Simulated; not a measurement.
# Lu2Fe2Cl12, r2SCAN: a self-consistent calculation at fixed positions

Program: an electronic-structure code (development build), plane waves with its own PAW datasets. The cell is a known structure type with other elements put in, at an estimated volume. It was generated, and needn't be a real material.

## Input

Lengths are in Å, energies in eV and positions fractional. Keys for the starting density, mixing and convergence are left out.

```yaml
crystal:
  lattice:
    - [3.147849, 5.452231, 0.0]
    - [-3.147849, 5.452231, 0.0]
    - [0.0, 0.0, 11.809944]
  atoms:
    - { symbol: Lu, position: [0.6667, 0.6666, 0.75] }
    - { symbol: Lu, position: [0.3333, 0.3334, 0.25] }
    - { symbol: Fe, position: [0.0, 0.0, 0.75] }
    - { symbol: Fe, position: [0.0, 0.0, 0.25] }
    - { symbol: Cl, position: [0.3328, 0.9771, 0.6309] }
    - { symbol: Cl, position: [0.6901, 0.3328, 0.6309] }
    - { symbol: Cl, position: [0.9771, 0.6901, 0.6309] }
    - { symbol: Cl, position: [0.6901, 0.9771, 0.8691] }
    - { symbol: Cl, position: [0.9771, 0.3328, 0.8691] }
    - { symbol: Cl, position: [0.3328, 0.6901, 0.8691] }
    - { symbol: Cl, position: [0.6672, 0.0229, 0.3691] }
    - { symbol: Cl, position: [0.3099, 0.6672, 0.3691] }
    - { symbol: Cl, position: [0.0229, 0.3099, 0.3691] }
    - { symbol: Cl, position: [0.3099, 0.0229, 0.1309] }
    - { symbol: Cl, position: [0.0229, 0.6672, 0.1309] }
    - { symbol: Cl, position: [0.6672, 0.3099, 0.1309] }
kpoints:
  mp_grid: { grid: [4, 4, 2], shift: [0.0, 0.0, 0.0] }
magnetization:
  spin_polarized: false
scf:
  occupations: { method: fermi_dirac }
  lower_state_search: "off"
hamiltonian:
  pseudopotentials: { kind: paw }
  xc: r2scan
basis:
  ecutwfc: 500
```

## Result

- Free energy: -51484.9660 eV per cell, -3217.8104 eV per atom (its zero depends on the PAW datasets)
- Energy extrapolated to zero smearing: -51484.7152 eV per cell
- Valence electrons: 166
- k-points at the start of the run: 14
- Spin: not polarised

Electrons near each atom are the smooth valence density's integral over a sphere (radii in Å: Lu 1.40, Fe 1.40, Cl 1.28). The spheres may overlap, only waves up to 11 Å⁻¹ are summed, and the values aren't ionic charges.

| Atom | Electrons |
|---|---|
| Lu 1 | 23.13 |
| Lu 2 | 23.13 |
| Fe 3 | 15.16 |
| Fe 4 | 15.16 |
| Cl 5 | 6.23 |
| Cl 6 | 6.23 |
| Cl 7 | 6.24 |
| Cl 8 | 6.23 |
| Cl 9 | 6.23 |
| Cl 10 | 6.24 |
| Cl 11 | 6.23 |
| Cl 12 | 6.23 |
| Cl 13 | 6.24 |
| Cl 14 | 6.23 |
| Cl 15 | 6.23 |
| Cl 16 | 6.24 |

Long-wave Fourier components of the smooth valence density, as its integral over the cell times exp(-iG·r), in electrons:

| h k l | d, Å | Re | Im |
|---|---|---|---|
| 0 0 2 | 5.905 | -77.9 | 0.00 |
| 0 1 0 | 5.452 | 9.22 | 0.00 |
| 1 0 0 | 5.452 | 9.25 | 0.00 |
| 1 1 0 | 5.452 | 9.25 | 0.00 |
| 0 1 1 | 4.950 | -39.7 | 0.00 |
| 0 1 -1 | 4.950 | 39.7 | 0.00 |
| 1 0 1 | 4.950 | -39.7 | 0.00 |
| 1 0 -1 | 4.950 | 39.7 | 0.00 |
| 1 1 1 | 4.950 | 39.7 | 0.00 |
| 1 1 -1 | 4.950 | -39.7 | 0.00 |
| 0 1 2 | 4.006 | -6.01 | 0.00 |
| 0 1 -2 | 4.006 | -6.01 | 0.00 |
| 1 0 2 | 4.006 | -6.03 | 0.00 |
| 1 0 -2 | 4.006 | -6.03 | 0.00 |

This state isn't known to be the ground state.
